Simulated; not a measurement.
# CaAuBiMg4Tl2Li2, r2SCAN: a self-consistent calculation at fixed positions

Program: an electronic-structure code (development build), plane waves with its own PAW datasets. The cell is a stack of two films. It was generated, and needn't be a real material.

## Input

Lengths are in Å, energies in eV and positions fractional. Keys for the starting density, mixing and convergence are left out.

```yaml
crystal:
  lattice:
    - [4.785763, -0.049468, 0.110854]
    - [-2.435722, 4.478124, -0.203068]
    - [0.287108, -0.44154, 12.71666]
  atoms:
    - { symbol: Ca, position: [0.862153, 0.44101, 0.08438] }
    - { symbol: Au, position: [0.522465, 0.692952, 0.154554] }
    - { symbol: Bi, position: [0.218091, 0.044682, 0.249737] }
    - { symbol: Mg, position: [0.102061, 0.767925, 0.384556] }
    - { symbol: Mg, position: [0.438192, 0.40784, 0.683711] }
    - { symbol: Mg, position: [0.782427, 0.114913, 0.541294] }
    - { symbol: Mg, position: [0.064533, 0.725185, 0.860643] }
    - { symbol: Tl, position: [0.09669, 0.735133, 0.628475] }
    - { symbol: Tl, position: [0.369523, 0.420132, 0.952098] }
    - { symbol: Li, position: [0.395651, 0.375874, 0.469973] }
    - { symbol: Li, position: [0.782197, 0.110272, 0.777604] }
kpoints:
  mp_grid: { grid: [4, 4, 2], shift: [0.5, 0.0, 0.5] }
magnetization:
  spin_polarized: false
scf:
  occupations: { method: cold, width: 0.0473 }
  lower_state_search: "off"
hamiltonian:
  pseudopotentials: { kind: paw }
  xc: r2scan
basis:
  ecutwfc: 500
```

## Result

- Free energy: -58428.2228 eV per cell, -5311.6566 eV per atom (its zero depends on the PAW datasets)
- Energy extrapolated to zero smearing: -58428.2233 eV per cell
- Valence electrons: 116
- k-points at the start of the run: 16
- Spin: not polarised

Electrons near each atom are the smooth valence density's integral over a sphere (radii in Å: Ca 1.40, Au 1.40, Bi 1.40, Mg 1.40, Tl 1.40, Li 1.40). The spheres may overlap, only waves up to 11 Å⁻¹ are summed, and the values aren't ionic charges.

| Atom | Electrons |
|---|---|
| Ca 1 | 8.58 |
| Au 2 | 17.90 |
| Bi 3 | 13.07 |
| Mg 4 | 9.27 |
| Mg 5 | 8.87 |
| Mg 6 | 8.84 |
| Mg 7 | 8.83 |
| Tl 8 | 11.43 |
| Tl 9 | 11.43 |
| Li 10 | 2.62 |
| Li 11 | 2.51 |

Long-wave Fourier components of the smooth valence density, as its integral over the cell times exp(-iG·r), in electrons:

| h k l | d, Å | Re | Im |
|---|---|---|---|
| 0 0 1 | 12.685 | 5.31 | -7.07 |
| 0 0 2 | 6.343 | -4.92 | -19.6 |
| 0 1 0 | 4.445 | -11.7 | 16.7 |
| 0 1 -1 | 4.286 | -26.4 | 12.4 |
| 1 -1 0 | 4.242 | 5.40 | -10.7 |
| 0 0 3 | 4.229 | -5.28 | 11.1 |
| 1 0 0 | 4.180 | 0.10 | -17.3 |
| 1 -1 1 | 4.113 | 11.8 | 2.16 |
| 0 1 1 | 4.110 | -10.9 | -7.50 |
| 1 0 1 | 3.979 | -14.4 | 6.65 |
| 1 0 -1 | 3.962 | -9.61 | -6.91 |
| 1 -1 -1 | 3.939 | 7.28 | 11.9 |
| 0 1 -2 | 3.761 | -11.0 | -17.2 |
| 1 -1 2 | 3.649 | 7.12 | 7.85 |

This state isn't known to be the ground state.
